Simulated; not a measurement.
# Cu2Sc2O4, PBE +U: a self-consistent calculation at fixed positions

Program: an electronic-structure code (development build), plane waves with its own PAW datasets. The cell matches entry 4000159 of the Crystallography Open Database, at 0.983 times its volume per atom.

## Input

Lengths are in Å, energies in eV and positions fractional. Keys for the starting density, mixing and convergence are left out.

```yaml
crystal:
  lattice:
    - [3.19759127, 0.0, 0.0]
    - [-1.59879563, 2.76919118, 0.0]
    - [0.0, 0.0, 11.34029461]
  atoms:
    - { symbol: Cu, position: [0.3333, 0.6667, 0.25] }
    - { symbol: Cu, position: [0.6666, 0.3333, 0.75] }
    - { symbol: Sc, position: [0.0, 0.0, 0.0] }
    - { symbol: Sc, position: [0.0, 0.0, 0.5] }
    - { symbol: O, position: [0.3333, 0.6667, 0.08945] }
    - { symbol: O, position: [0.6666, 0.3333, 0.58945] }
    - { symbol: O, position: [0.3333, 0.6667, 0.41055] }
    - { symbol: O, position: [0.6667, 0.3334, 0.91055] }
kpoints:
  mp_grid: { grid: [6, 6, 2], shift: [0.0, 0.0, 0.5] }
magnetization:
  spin_polarized: true
scf:
  occupations: { method: cold, width: 0.0348 }
hamiltonian:
  pseudopotentials: { kind: paw }
  xc: pbe
  hubbard:
    projectors: all-electron-ortho-atomic
    sites: [{ species: Cu, l: d, u_eff: 6.18 }]
basis:
  ecutwfc: 420
```

## Result

- Free energy: -19799.1039 eV per cell, -2474.8880 eV per atom (its zero depends on the PAW datasets)
- Energy extrapolated to zero smearing: -19799.1039 eV per cell
- Valence electrons: 84
- k-points at the start of the run: 36
- Spin: collinear, with every site's spin moment under 0.01 μB

Electrons near each atom are the smooth valence density's integral over a sphere (radii in Å: Cu 1.40, Sc 1.40, O 0.95). The spheres may overlap, only waves up to 11 Å⁻¹ are summed, and the values aren't ionic charges.

| Atom | Electrons |
|---|---|
| Cu 1 | 19.10 |
| Cu 2 | 19.10 |
| Sc 3 | 10.04 |
| Sc 4 | 10.05 |
| O 5 | 5.79 |
| O 6 | 5.79 |
| O 7 | 5.79 |
| O 8 | 5.79 |

Long-wave Fourier components of the smooth valence density, as its integral over the cell times exp(-iG·r), in electrons:

| h k l | d, Å | Re | Im |
|---|---|---|---|
| 0 0 2 | 5.670 | -7.14 | 0.00 |
| 0 0 4 | 2.835 | 29.7 | 0.00 |
| 1 0 0 | 2.769 | -10.9 | -0.01 |
| 1 -1 0 | 2.769 | -10.9 | -0.01 |
| 0 1 0 | 2.769 | -10.9 | 0.00 |
| 1 0 1 | 2.690 | -31.6 | -0.01 |
| 1 0 -1 | 2.690 | 31.6 | 0.01 |
| 1 -1 1 | 2.690 | 31.6 | 0.01 |
| 1 -1 -1 | 2.690 | -31.6 | -0.01 |
| 0 1 1 | 2.690 | 31.6 | 0.00 |
| 0 1 -1 | 2.690 | -31.6 | 0.00 |
| 1 0 2 | 2.488 | 20.5 | 0.01 |
| 1 0 -2 | 2.488 | 20.5 | 0.00 |
| 1 -1 2 | 2.488 | 20.5 | 0.00 |

This state isn't known to be the ground state.
